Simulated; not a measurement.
# Dy2Ag4In2, r2SCAN +U: a self-consistent calculation at fixed positions

Program: an electronic-structure code (development build), plane waves with its own PAW datasets. The cell is a slab in vacuum. It was generated, and needn't be a real material.

## Input

Lengths are in Å, energies in eV and positions fractional. Keys for the starting density, mixing and convergence are left out.

```yaml
crystal:
  lattice:
    - [4.794704, 0.0, 0.0]
    - [2.461472, -4.150526, 0.0]
    - [0.0, 0.0, 18.896341]
  atoms:
    - { symbol: Dy, position: [0.084133, 0.149053, 0.082982], spin: 5.0 }
    - { symbol: Dy, position: [0.4137, 0.481749, 0.281005], spin: 5.0 }
    - { symbol: Ag, position: [0.441777, 0.467432, 0.127675] }
    - { symbol: Ag, position: [0.75183, 0.821774, 0.343956] }
    - { symbol: Ag, position: [0.779471, 0.787075, 0.025289] }
    - { symbol: Ag, position: [0.126697, 0.103217, 0.236904] }
    - { symbol: In, position: [0.732838, 0.841816, 0.192508] }
    - { symbol: In, position: [0.114946, 0.168924, 0.38683] }
kpoints:
  mp_grid: { grid: [5, 4, 1], shift: [0.5, 0.5, 0.0] }
magnetization:
  spin_polarized: true
scf:
  occupations: { method: fermi_dirac }
hamiltonian:
  pseudopotentials: { kind: paw }
  xc: r2scan
  hubbard:
    projectors: all-electron-ortho-atomic
    sites: [{ species: Dy, l: f, u_eff: 7.06 }]
basis:
  ecutwfc: 500
```

## Result

- Free energy: -62874.2340 eV per cell, -7859.2793 eV per atom (its zero depends on the PAW datasets)
- Energy extrapolated to zero smearing: -62874.1567 eV per cell
- Valence electrons: 142
- k-points at the start of the run: 10
- Spin: collinear
- Total spin moment of the cell: about 11.0 μB

Electrons near each atom are the smooth valence density's integral over a sphere (radii in Å: Dy 1.40, Ag 1.40, In 1.40). The spheres may overlap, only waves up to 11 Å⁻¹ are summed, and the values aren't ionic charges. The spin moments are the program's own, from other spheres that don't overlap.

| Atom | Electrons | Spin moment, μB |
|---|---|---|
| Dy 1 | 17.71 | 5.11 |
| Dy 2 | 17.81 | 5.13 |
| Ag 3 | 18.22 | 0.00 |
| Ag 4 | 18.18 | 0.02 |
| Ag 5 | 18.05 | 0.01 |
| Ag 6 | 18.34 | 0.01 |
| In 7 | 11.61 | -0.01 |
| In 8 | 11.42 | 0.05 |

Long-wave Fourier components of the smooth valence density, as its integral over the cell times exp(-iG·r), in electrons:

| h k l | d, Å | Re | Im |
|---|---|---|---|
| 0 0 1 | 18.896 | 30.8 | -100 |
| 0 0 2 | 9.448 | -23.4 | -15.1 |
| 0 0 3 | 6.299 | 20.9 | -13.3 |
| 0 0 4 | 4.724 | -4.30 | -26.5 |
| 1 1 0 | 4.180 | -9.77 | -4.48 |
| 0 1 0 | 4.151 | 11.0 | 2.14 |
| 1 0 0 | 4.124 | 5.40 | 1.69 |
| 1 1 1 | 4.081 | -2.38 | -0.22 |
| 1 1 -1 | 4.081 | 3.43 | 1.42 |
| 0 1 1 | 4.054 | -3.96 | -2.02 |
| 0 1 -1 | 4.054 | 2.59 | 7.96 |
| 1 0 1 | 4.029 | -4.70 | 6.07 |
| 1 0 -1 | 4.029 | 7.89 | 3.02 |
| 1 1 2 | 3.822 | -16.9 | -16.5 |

This state isn't known to be the ground state. An open f shell has many self-consistent states, and a run often ends in a higher one.
